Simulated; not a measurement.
# La2Ti2N4, PBE with spin-orbit coupling: a self-consistent calculation at fixed positions

Program: an electronic-structure code (development build), plane waves with its own PAW datasets. The cell is a known structure type with other elements put in, then strained and with its atoms displaced. It was generated, and needn't be a real material.

## Input

Lengths are in Å, energies in eV and positions fractional. Keys for the starting density, mixing and convergence are left out.

```yaml
crystal:
  lattice:
    - [4.221714, -0.025352, 0.014517]
    - [-0.023273, 3.782479, 0.000994]
    - [0.027818, 0.002076, 7.959533]
  atoms:
    - { symbol: La, position: [0.075181, 0.969159, 0.822667] }
    - { symbol: La, position: [0.618713, 0.473325, 0.130352] }
    - { symbol: Ti, position: [0.118069, 0.005227, 0.398263], spin: 1, spin_axis: [0.00349, 0.00026, 0.99999] }
    - { symbol: Ti, position: [0.598817, 0.489073, 0.581579], spin: 1, spin_axis: [0.00349, 0.00026, 0.99999] }
    - { symbol: "N", position: [0.581817, 0.022482, 0.468706] }
    - { symbol: "N", position: [0.111116, 0.467451, 0.502863] }
    - { symbol: "N", position: [0.089815, 0.052308, 0.151851] }
    - { symbol: "N", position: [0.573629, 0.550883, 0.84608] }
kpoints:
  mp_grid: { grid: [4, 5, 3], shift: [0.5, 0.5, 0.0] }
magnetization:
  noncollinear: true
  spin_orbit: true
scf:
  occupations: { method: fermi_dirac }
hamiltonian:
  pseudopotentials: { kind: paw_fr }
  xc: pbe
basis:
  ecutwfc: 420
```

## Result

- Free energy: -19056.4678 eV per cell, -2382.0585 eV per atom (its zero depends on the PAW datasets)
- Energy extrapolated to zero smearing: -19056.3835 eV per cell
- Valence electrons: 66
- k-points at the start of the run: 60
- Spin: spinor wavefunctions, with every site's spin moment under 0.01 μB

Electrons near each atom are the smooth valence density's integral over a sphere (radii in Å: La 1.40, Ti 1.40, N 1.02). The spheres may overlap, only waves up to 11 Å⁻¹ are summed, and the values aren't ionic charges.

| Atom | Electrons |
|---|---|
| La 1 | 8.23 |
| La 2 | 8.30 |
| Ti 3 | 11.51 |
| Ti 4 | 11.27 |
| N 5 | 4.86 |
| N 6 | 4.87 |
| N 7 | 4.75 |
| N 8 | 4.77 |

Long-wave Fourier components of the smooth valence density, as its integral over the cell times exp(-iG·r), in electrons:

| h k l | d, Å | Re | Im |
|---|---|---|---|
| 0 0 1 | 7.959 | -11.9 | -0.43 |
| 1 0 0 | 4.221 | -0.39 | -0.43 |
| 0 0 2 | 3.980 | 8.16 | 1.05 |
| 0 1 0 | 3.782 | 0.01 | -2.16 |
| 1 0 1 | 3.740 | -2.99 | -2.60 |
| 1 0 -1 | 3.719 | 4.33 | 6.95 |
| 0 1 1 | 3.417 | -4.07 | -5.74 |
| 0 1 -1 | 3.415 | 2.88 | 9.41 |
| 1 0 2 | 2.906 | 4.80 | 9.66 |
| 1 0 -2 | 2.886 | -11.5 | -7.49 |
| 1 -1 0 | 2.834 | 17.1 | -11.5 |
| 1 1 0 | 2.800 | 16.0 | -12.7 |
| 0 1 2 | 2.742 | -6.53 | 12.1 |
| 0 1 -2 | 2.741 | -0.50 | -15.6 |

This state isn't known to be the ground state.
